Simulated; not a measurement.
# Cr2O8V2, PBE +U: a self-consistent calculation at fixed positions

Program: an electronic-structure code (development build), plane waves with its own PAW datasets. The cell matches entry 1537316 of the Crystallography Open Database, at 0.960 times its volume per atom.

## Input

Lengths are in Å, energies in eV and positions fractional. Keys for the starting density, mixing and convergence are left out.

```yaml
crystal:
  lattice:
    - [2.74674178, 4.04907624, 0.0]
    - [2.74674178, -4.04907624, 0.0]
    - [0.0, 0.0, -5.89700992]
  atoms:
    - { symbol: Cr, position: [0.0, 0.0, 0.0], spin: 3.0 }
    - { symbol: Cr, position: [0.0, 0.0, 0.5], spin: -3.0 }
    - { symbol: O, position: [0.241, 0.759, 0.974] }
    - { symbol: O, position: [0.759, 0.241, 0.474] }
    - { symbol: O, position: [0.759, 0.241, 0.026] }
    - { symbol: O, position: [0.241, 0.759, 0.526] }
    - { symbol: O, position: [0.726, 0.776, 0.75] }
    - { symbol: O, position: [0.274, 0.224, 0.25] }
    - { symbol: O, position: [0.776, 0.726, 0.25] }
    - { symbol: O, position: [0.224, 0.274, 0.75] }
    - { symbol: V, position: [0.355, 0.645, 0.75], spin: 2.0 }
    - { symbol: V, position: [0.645, 0.355, 0.25], spin: -2.0 }
kpoints:
  mp_grid: { grid: [4, 4, 3], shift: [0.0, 0.0, 0.0] }
magnetization:
  spin_polarized: true
scf:
  occupations: { method: fermi_dirac, width: 0.1066 }
hamiltonian:
  pseudopotentials: { kind: paw }
  xc: pbe
  hubbard:
    projectors: all-electron-ortho-atomic
    sites:
      - { species: Cr, l: d, u_eff: 6.08 }
      - { species: V, l: d, u_eff: 6.0 }
basis:
  ecutwfc: 420
```

## Result

- Free energy: -17105.3042 eV per cell, -1425.4420 eV per atom (its zero depends on the PAW datasets)
- Energy extrapolated to zero smearing: -17105.3042 eV per cell
- Valence electrons: 102
- k-points at the start of the run: 17
- Spin: collinear
- Total spin moment of the cell: about 0.0 μB

Electrons near each atom are the smooth valence density's integral over a sphere (radii in Å: Cr 1.40, O 0.95, V 1.40). The spheres may overlap, only waves up to 11 Å⁻¹ are summed, and the values aren't ionic charges. The spin moments are the program's own, from other spheres that don't overlap.

| Atom | Electrons | Spin moment, μB |
|---|---|---|
| Cr 1 | 13.83 | 2.47 |
| Cr 2 | 13.83 | -2.47 |
| O 3 | 5.85 | -0.03 |
| O 4 | 5.85 | 0.03 |
| O 5 | 5.85 | -0.03 |
| O 6 | 5.85 | 0.03 |
| O 7 | 5.86 | 0.00 |
| O 8 | 5.86 | 0.00 |
| O 9 | 5.86 | 0.00 |
| O 10 | 5.86 | 0.00 |
| V 11 | 15.73 | 0.00 |
| V 12 | 15.73 | 0.00 |

Long-wave Fourier components of the smooth valence density, as its integral over the cell times exp(-iG·r), in electrons:

| h k l | d, Å | Re | Im |
|---|---|---|---|
| 0 1 0 | 4.546 | 11.3 | 0.00 |
| 1 0 0 | 4.546 | 11.3 | 0.00 |
| 1 -1 0 | 4.049 | 15.6 | 0.00 |
| 0 1 1 | 3.600 | -17.5 | 0.00 |
| 0 1 -1 | 3.600 | 17.5 | 0.00 |
| 1 0 1 | 3.600 | 17.5 | 0.00 |
| 1 0 -1 | 3.600 | -17.5 | 0.00 |
| 1 -1 1 | 3.338 | -22.3 | 0.00 |
| 1 -1 -1 | 3.338 | 22.3 | 0.00 |
| 0 0 2 | 2.949 | 1.01 | 0.00 |
| 1 1 0 | 2.747 | 32.5 | 0.00 |
| 0 1 2 | 2.474 | 25.5 | 0.00 |
| 0 1 -2 | 2.474 | 25.5 | 0.00 |
| 1 0 2 | 2.474 | 25.5 | 0.00 |

This state isn't known to be the ground state.
